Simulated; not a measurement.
# Ag2Ga2Ca, a composed functional: a self-consistent calculation at fixed positions

Program: an electronic-structure code (development build), plane waves with its own PAW datasets. The cell is a known structure type with other elements put in, at an estimated volume, with no exact symmetry. It was generated, and needn't be a real material.

## Input

Lengths are in Å, energies in eV and positions fractional. Keys for the starting density, mixing and convergence are left out.

```yaml
crystal:
  lattice:
    - [0.05391123, 4.52421794, -0.01310276]
    - [4.40574301, 0.05391123, 0.10567544]
    - [2.09645151, 2.30560298, -5.43067094]
  atoms:
    - { symbol: Ag, position: [0.736457, 0.23043, 0.517757] }
    - { symbol: Ag, position: [0.281932, 0.783507, 0.48738] }
    - { symbol: Ga, position: [0.370575, 0.358984, 0.199638] }
    - { symbol: Ga, position: [0.618882, 0.601499, 0.78247] }
    - { symbol: Ca, position: [0.996133, 0.991698, 0.002615] }
kpoints:
  mp_grid: { grid: [4, 4, 4], shift: [0.5, 0.5, 0.0] }
magnetization:
  spin_polarized: false
scf:
  occupations: { method: fermi_dirac, width: 0.0902 }
  lower_state_search: "off"
hamiltonian:
  pseudopotentials: { kind: paw }
  xc:
    exchange: { pbe: { weight: 1.0, kappa: 1.081, mu: 0.118 } }
    correlation: { pbe: { weight: 1.0, beta: 0.0777 } }
basis:
  ecutwfc: 420
```

## Result

- Free energy: -24267.9549 eV per cell, -4853.5910 eV per atom (its zero depends on the PAW datasets)
- Energy extrapolated to zero smearing: -24267.9189 eV per cell
- Valence electrons: 74
- k-points at the start of the run: 32
- Spin: not polarised

Electrons near each atom are the smooth valence density's integral over a sphere (radii in Å: Ag 1.40, Ga 1.40, Ca 1.40). The spheres may overlap, only waves up to 11 Å⁻¹ are summed, and the values aren't ionic charges.

| Atom | Electrons |
|---|---|
| Ag 1 | 18.03 |
| Ag 2 | 18.02 |
| Ga 3 | 12.06 |
| Ga 4 | 12.08 |
| Ca 5 | 8.35 |

Long-wave Fourier components of the smooth valence density, as its integral over the cell times exp(-iG·r), in electrons:

| h k l | d, Å | Re | Im |
|---|---|---|---|
| 0 0 1 | 5.472 | -19.2 | 0.74 |
| 1 0 1 | 4.190 | -9.72 | -1.68 |
| 1 0 0 | 4.170 | -12.3 | -0.07 |
| 0 1 0 | 4.153 | -3.11 | -1.75 |
| 0 1 1 | 4.016 | -12.7 | -2.81 |
| 1 1 1 | 3.193 | -1.93 | 7.25 |
| 1 -1 0 | 3.116 | -1.76 | -1.49 |
| 0 1 -1 | 2.878 | 7.42 | 1.14 |
| 1 0 2 | 2.849 | 11.1 | 0.53 |
| 1 0 -1 | 2.830 | 19.6 | -0.21 |
| 1 1 0 | 2.795 | 28.2 | -1.85 |
| 1 -1 1 | 2.755 | 33.2 | -1.08 |
| 0 1 2 | 2.744 | 9.23 | 1.30 |
| 0 0 2 | 2.736 | 13.4 | -2.58 |

This state isn't known to be the ground state.
